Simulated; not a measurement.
# La2S4RbK, PBEsol: a self-consistent calculation at fixed positions

Program: an electronic-structure code (development build), plane waves with its own PAW datasets. The cell is a crystal's, with a point defect. It was generated, and needn't be a real material.

## Input

Lengths are in Å, energies in eV and positions fractional. Keys for the starting density, mixing and convergence are left out.

```yaml
crystal:
  lattice:
    - [6.411373, 3.653589, -0.060697]
    - [-2.15689, 3.687825, 0.026998]
    - [2.059112, 1.228287, 7.618044]
  atoms:
    - { symbol: La, position: [0.000577, 0.486322, 0.499171] }
    - { symbol: La, position: [0.503142, 0.987184, 0.498725] }
    - { symbol: S, position: [0.270347, 0.489612, 0.701102] }
    - { symbol: S, position: [0.768159, 0.003721, 0.693481] }
    - { symbol: S, position: [0.23589, 0.986624, 0.31076] }
    - { symbol: S, position: [0.740876, 0.491102, 0.291908] }
    - { symbol: Rb, position: [0.994695, 0.981316, 0.998094] }
    - { symbol: K, position: [0.505507, 0.507428, 0.986063] }
kpoints:
  mp_grid: { grid: [3, 4, 3], shift: [0.5, 0.0, 0.0] }
magnetization:
  spin_polarized: false
scf:
  occupations: { method: fermi_dirac }
  lower_state_search: "off"
hamiltonian:
  pseudopotentials: { kind: paw }
  xc: pbesol
basis:
  ecutwfc: 420
```

## Result

- Free energy: -20610.2931 eV per cell, -2576.2866 eV per atom (its zero depends on the PAW datasets)
- Energy extrapolated to zero smearing: -20610.2931 eV per cell
- Valence electrons: 64
- k-points at the start of the run: 19
- Spin: not polarised

Electrons near each atom are the smooth valence density's integral over a sphere (radii in Å: La 1.40, S 1.32, Rb 1.40, K 1.40). The spheres may overlap, only waves up to 11 Å⁻¹ are summed, and the values aren't ionic charges.

| Atom | Electrons |
|---|---|
| La 1 | 8.18 |
| La 2 | 8.18 |
| S 3 | 5.32 |
| S 4 | 5.35 |
| S 5 | 5.34 |
| S 6 | 5.32 |
| Rb 7 | 7.47 |
| K 8 | 7.82 |

Long-wave Fourier components of the smooth valence density, as its integral over the cell times exp(-iG·r), in electrons:

| h k l | d, Å | Re | Im |
|---|---|---|---|
| 0 0 1 | 7.637 | -9.54 | 0.65 |
| 1 0 0 | 7.057 | -0.15 | 0.68 |
| 1 0 1 | 6.157 | -0.11 | -0.06 |
| 1 0 -1 | 4.561 | -0.80 | 1.30 |
| 0 1 0 | 4.272 | -0.60 | 0.70 |
| 1 0 2 | 3.865 | 0.44 | -0.69 |
| 0 0 2 | 3.818 | 10.6 | 1.20 |
| 0 1 1 | 3.748 | -0.90 | 0.60 |
| 0 1 -1 | 3.708 | -1.65 | 1.33 |
| 1 -1 0 | 3.678 | 1.56 | 0.57 |
| 2 0 1 | 3.633 | 2.44 | 0.60 |
| 1 1 0 | 3.631 | 2.25 | -0.42 |
| 2 0 0 | 3.528 | 7.47 | 0.35 |
| 1 -1 1 | 3.514 | 7.64 | 0.17 |

This state isn't known to be the ground state.
